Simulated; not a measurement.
# CTa, PBE: a self-consistent calculation at fixed positions

Program: an electronic-structure code (development build), plane waves with its own PAW datasets. The cell is a known structure type with other elements put in, at an estimated volume. It was generated, and needn't be a real material.

## Input

Lengths are in Å, energies in eV and positions fractional. Keys for the starting density, mixing and convergence are left out.

```yaml
crystal:
  lattice:
    - [0.0, 2.202968, 2.202968]
    - [2.202968, 0.0, 2.202968]
    - [2.202968, 2.202968, 0.0]
  atoms:
    - { symbol: C, position: [0.0, 0.0, 0.0] }
    - { symbol: Ta, position: [0.5, 0.5, 0.5] }
kpoints:
  mp_grid: { grid: [7, 7, 7], shift: [0.0, 0.0, 0.0] }
magnetization:
  spin_polarized: false
scf:
  occupations: { method: fermi_dirac, width: 0.0334 }
  lower_state_search: "off"
hamiltonian:
  pseudopotentials: { kind: paw }
  xc: pbe
basis:
  ecutwfc: 420
```

## Result

- Free energy: -10184.3392 eV per cell, -5092.1696 eV per atom (its zero depends on the PAW datasets)
- Energy extrapolated to zero smearing: -10184.3376 eV per cell
- Valence electrons: 17
- k-points at the start of the run: 20
- Spin: not polarised

Electrons near each atom are the smooth valence density's integral over a sphere (radii in Å: C 1.06, Ta 1.40). The spheres may overlap, only waves up to 11 Å⁻¹ are summed, and the values aren't ionic charges.

| Atom | Electrons |
|---|---|
| C 1 | 4.16 |
| Ta 2 | 11.71 |

Long-wave Fourier components of the smooth valence density, as its integral over the cell times exp(-iG·r), in electrons:

| h k l | d, Å | Re | Im |
|---|---|---|---|
| 0 0 1 | 2.544 | -3.29 | 0.00 |
| 0 1 0 | 2.544 | -3.29 | 0.00 |
| 1 0 0 | 2.544 | -3.29 | 0.00 |
| 1 1 1 | 2.544 | -3.29 | 0.00 |
| 0 1 1 | 2.203 | 5.71 | 0.00 |
| 1 0 1 | 2.203 | 5.71 | 0.00 |
| 1 1 0 | 2.203 | 5.71 | 0.00 |
| 0 1 -1 | 1.558 | 2.32 | 0.00 |
| 1 0 -1 | 1.558 | 2.32 | 0.00 |
| 1 1 2 | 1.558 | 2.32 | 0.00 |
| 1 2 1 | 1.558 | 2.32 | 0.00 |
| 1 -1 0 | 1.558 | 2.32 | 0.00 |
| 2 1 1 | 1.558 | 2.32 | 0.00 |
| 1 1 -1 | 1.328 | -0.70 | 0.00 |

This state isn't known to be the ground state.
